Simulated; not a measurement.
# TeCr, PBE: a self-consistent calculation at fixed positions

Program: an electronic-structure code (development build), plane waves with its own PAW datasets. The cell is a known structure type with other elements put in, then strained and with its atoms displaced. It was generated, and needn't be a real material.

## Input

Lengths are in Å, energies in eV and positions fractional. Keys for the starting density, mixing and convergence are left out.

```yaml
crystal:
  lattice:
    - [-0.122788, 2.790321, 2.797261]
    - [2.733737, -0.071732, 2.746205]
    - [2.745066, 2.750593, -0.083061]
  atoms:
    - { symbol: Te, position: [0.50002, 0.512621, 0.525467] }
    - { symbol: Cr, position: [0.92178, 0.00618, 0.036441] }
kpoints:
  mp_grid: { grid: [5, 6, 6], shift: [0.0, 0.0, 0.5] }
magnetization:
  spin_polarized: false
scf:
  occupations: { method: fermi_dirac }
  lower_state_search: "off"
hamiltonian:
  pseudopotentials: { kind: paw }
  xc: pbe
basis:
  ecutwfc: 420
```

## Result

- Free energy: -10356.0351 eV per cell, -5178.0175 eV per atom (its zero depends on the PAW datasets)
- Energy extrapolated to zero smearing: -10355.9231 eV per cell
- Valence electrons: 30
- k-points at the start of the run: 90
- Spin: not polarised

Electrons near each atom are the smooth valence density's integral over a sphere (radii in Å: Te 1.40, Cr 1.40). The spheres may overlap, only waves up to 11 Å⁻¹ are summed, and the values aren't ionic charges.

| Atom | Electrons |
|---|---|
| Te 1 | 14.22 |
| Cr 2 | 13.15 |

Long-wave Fourier components of the smooth valence density, as its integral over the cell times exp(-iG·r), in electrons:

| h k l | d, Å | Re | Im |
|---|---|---|---|
| 1 0 0 | 3.322 | -1.43 | 4.80 |
| 0 0 1 | 3.260 | -0.31 | -0.66 |
| 0 1 0 | 3.243 | -0.14 | 0.41 |
| 1 1 1 | 3.134 | -0.04 | 4.53 |
| 1 1 0 | 2.811 | 16.8 | 3.26 |
| 1 0 1 | 2.804 | 17.3 | 0.95 |
| 0 1 1 | 2.797 | 17.1 | -4.45 |
| 1 0 -1 | 2.032 | 11.1 | 5.44 |
| 1 -1 0 | 2.021 | 11.8 | 3.90 |
| 0 1 -1 | 1.998 | 12.4 | 1.74 |
| 2 1 1 | 1.973 | 10.6 | 2.94 |
| 1 1 2 | 1.942 | 11.8 | -2.26 |
| 1 2 1 | 1.937 | 11.8 | -0.60 |
| 1 -1 -1 | 1.728 | -0.67 | 2.77 |

This state isn't known to be the ground state.
